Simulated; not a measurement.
# H2Zr2Tl2, r2SCAN: a self-consistent calculation at fixed positions

Program: an electronic-structure code (development build), plane waves with its own PAW datasets. The cell is a known structure type with other elements put in, then strained and with its atoms displaced. It was generated, and needn't be a real material.

## Input

Lengths are in Å, energies in eV and positions fractional. Keys for the starting density, mixing and convergence are left out.

```yaml
crystal:
  lattice:
    - [3.856912, -0.043121, 0.031136]
    - [-0.043121, 3.691889, -0.076609]
    - [0.060772, -0.149528, 7.372517]
  atoms:
    - { symbol: H, position: [0.066535, 0.055887, 0.036816] }
    - { symbol: H, position: [0.459641, 0.403145, 0.995783] }
    - { symbol: Zr, position: [0.515157, 0.993178, 0.645038] }
    - { symbol: Zr, position: [0.986182, 0.548022, 0.334682] }
    - { symbol: Tl, position: [0.498769, 0.018884, 0.273741] }
    - { symbol: Tl, position: [0.068742, 0.47607, 0.735696] }
kpoints:
  mp_grid: { grid: [5, 5, 3], shift: [0.0, 0.0, 0.0] }
magnetization:
  spin_polarized: false
scf:
  occupations: { method: fermi_dirac, width: 0.1292 }
  lower_state_search: "off"
hamiltonian:
  pseudopotentials: { kind: paw }
  xc: r2scan
basis:
  ecutwfc: 500
```

## Result

- Free energy: -31333.6173 eV per cell, -5222.2695 eV per atom (its zero depends on the PAW datasets)
- Energy extrapolated to zero smearing: -31333.5218 eV per cell
- Valence electrons: 52
- k-points at the start of the run: 38
- Spin: not polarised

Electrons near each atom are the smooth valence density's integral over a sphere (radii in Å: H 0.66, Zr 1.40, Tl 1.40). The spheres may overlap, only waves up to 11 Å⁻¹ are summed, and the values aren't ionic charges.

| Atom | Electrons |
|---|---|
| H 1 | 0.50 |
| H 2 | 0.49 |
| Zr 3 | 10.18 |
| Zr 4 | 10.15 |
| Tl 5 | 11.76 |
| Tl 6 | 11.69 |

Long-wave Fourier components of the smooth valence density, as its integral over the cell times exp(-iG·r), in electrons:

| h k l | d, Å | Re | Im |
|---|---|---|---|
| 0 0 1 | 7.367 | -12.7 | -0.84 |
| 1 0 0 | 3.856 | -0.85 | -2.83 |
| 0 1 0 | 3.689 | 0.45 | -0.48 |
| 0 0 2 | 3.684 | -20.0 | -0.01 |
| 1 0 1 | 3.438 | 4.39 | 2.82 |
| 1 0 -1 | 3.394 | -2.00 | -4.48 |
| 0 1 -1 | 3.354 | -2.95 | 3.12 |
| 0 1 1 | 3.246 | 0.45 | -6.19 |
| 1 -1 0 | 2.696 | -19.5 | 1.11 |
| 1 0 2 | 2.684 | -1.41 | 8.30 |
| 0 1 -2 | 2.661 | 2.39 | 6.98 |
| 1 0 -2 | 2.643 | -0.47 | -4.41 |
| 1 1 0 | 2.636 | -20.2 | 3.61 |
| 1 -1 1 | 2.566 | 1.67 | 0.92 |

This state isn't known to be the ground state.
